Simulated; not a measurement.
# Se2K3NaO8, PBE: a self-consistent calculation at fixed positions

Program: an electronic-structure code (development build), plane waves with its own PAW datasets. The cell is strained, with displaced atoms. It was generated, and needn't be a real material.

## Input

Lengths are in Å, energies in eV and positions fractional. Keys for the starting density, mixing and convergence are left out.

```yaml
crystal:
  lattice:
    - [6.217783, -0.038182, -0.174192]
    - [-3.141958, 5.166185, -0.003911]
    - [-0.222739, -0.134373, 7.760488]
  atoms:
    - { symbol: Se, position: [0.336256, 0.703893, 0.281235] }
    - { symbol: Se, position: [0.703429, 0.365704, 0.700774] }
    - { symbol: K, position: [0.355549, 0.656819, 0.834143] }
    - { symbol: K, position: [0.67435, 0.359917, 0.172986] }
    - { symbol: K, position: [0.979782, 0.966069, 0.51743] }
    - { symbol: Na, position: [0.961353, 0.97901, 0.015529] }
    - { symbol: O, position: [0.334418, 0.655616, 0.490749] }
    - { symbol: O, position: [0.636796, 0.289118, 0.517567] }
    - { symbol: O, position: [0.193864, 0.363827, 0.178387] }
    - { symbol: O, position: [0.640843, 0.811482, 0.180163] }
    - { symbol: O, position: [0.170736, 0.7923, 0.193829] }
    - { symbol: O, position: [0.359003, 0.186756, 0.807181] }
    - { symbol: O, position: [0.81323, 0.608737, 0.808991] }
    - { symbol: O, position: [0.824371, 0.201275, 0.816088] }
kpoints:
  mp_grid: { grid: [4, 4, 3], shift: [0.0, 0.0, 0.0] }
magnetization:
  spin_polarized: false
scf:
  occupations: { method: fermi_dirac }
  lower_state_search: "off"
hamiltonian:
  pseudopotentials: { kind: paw }
  xc: pbe
total_charge: -2
basis:
  ecutwfc: 420
```

## Result

- Free energy: -21558.2682 eV per cell, -1539.8763 eV per atom (its zero depends on the PAW datasets)
- Energy extrapolated to zero smearing: -21558.2052 eV per cell
- Valence electrons: 118
- k-points at the start of the run: 26
- Spin: not polarised

Electrons near each atom are the smooth valence density's integral over a sphere (radii in Å: Se 1.40, K 1.40, Na 1.40, O 0.95). The spheres may overlap, only waves up to 11 Å⁻¹ are summed, and the values aren't ionic charges.

| Atom | Electrons |
|---|---|
| Se 1 | 17.79 |
| Se 2 | 18.97 |
| K 3 | 7.87 |
| K 4 | 7.87 |
| K 5 | 7.83 |
| Na 6 | 8.42 |
| O 7 | 5.79 |
| O 8 | 6.09 |
| O 9 | 5.61 |
| O 10 | 5.65 |
| O 11 | 6.01 |
| O 12 | 5.54 |
| O 13 | 6.06 |
| O 14 | 5.71 |

Long-wave Fourier components of the smooth valence density, as its integral over the cell times exp(-iG·r), in electrons:

| h k l | d, Å | Re | Im |
|---|---|---|---|
| 0 0 1 | 7.747 | 2.90 | -0.08 |
| 1 -1 0 | 5.350 | -10.4 | -0.74 |
| 1 0 0 | 5.284 | -8.24 | 4.06 |
| 0 1 0 | 5.144 | -11.4 | 4.29 |
| 1 0 -1 | 4.508 | 30.3 | -1.54 |
| 1 -1 -1 | 4.467 | -12.2 | 1.97 |
| 0 1 -1 | 4.358 | -19.9 | 5.01 |
| 1 -1 1 | 4.340 | 29.3 | 4.92 |
| 1 0 1 | 4.236 | -16.4 | 2.25 |
| 0 1 1 | 4.217 | 28.9 | -3.58 |
| 0 0 2 | 3.874 | -26.0 | -6.08 |
| 1 0 -2 | 3.229 | 3.68 | 4.48 |
| 1 -1 -2 | 3.184 | 30.5 | 5.52 |
| 0 1 -2 | 3.149 | 29.3 | -2.25 |

This state isn't known to be the ground state.
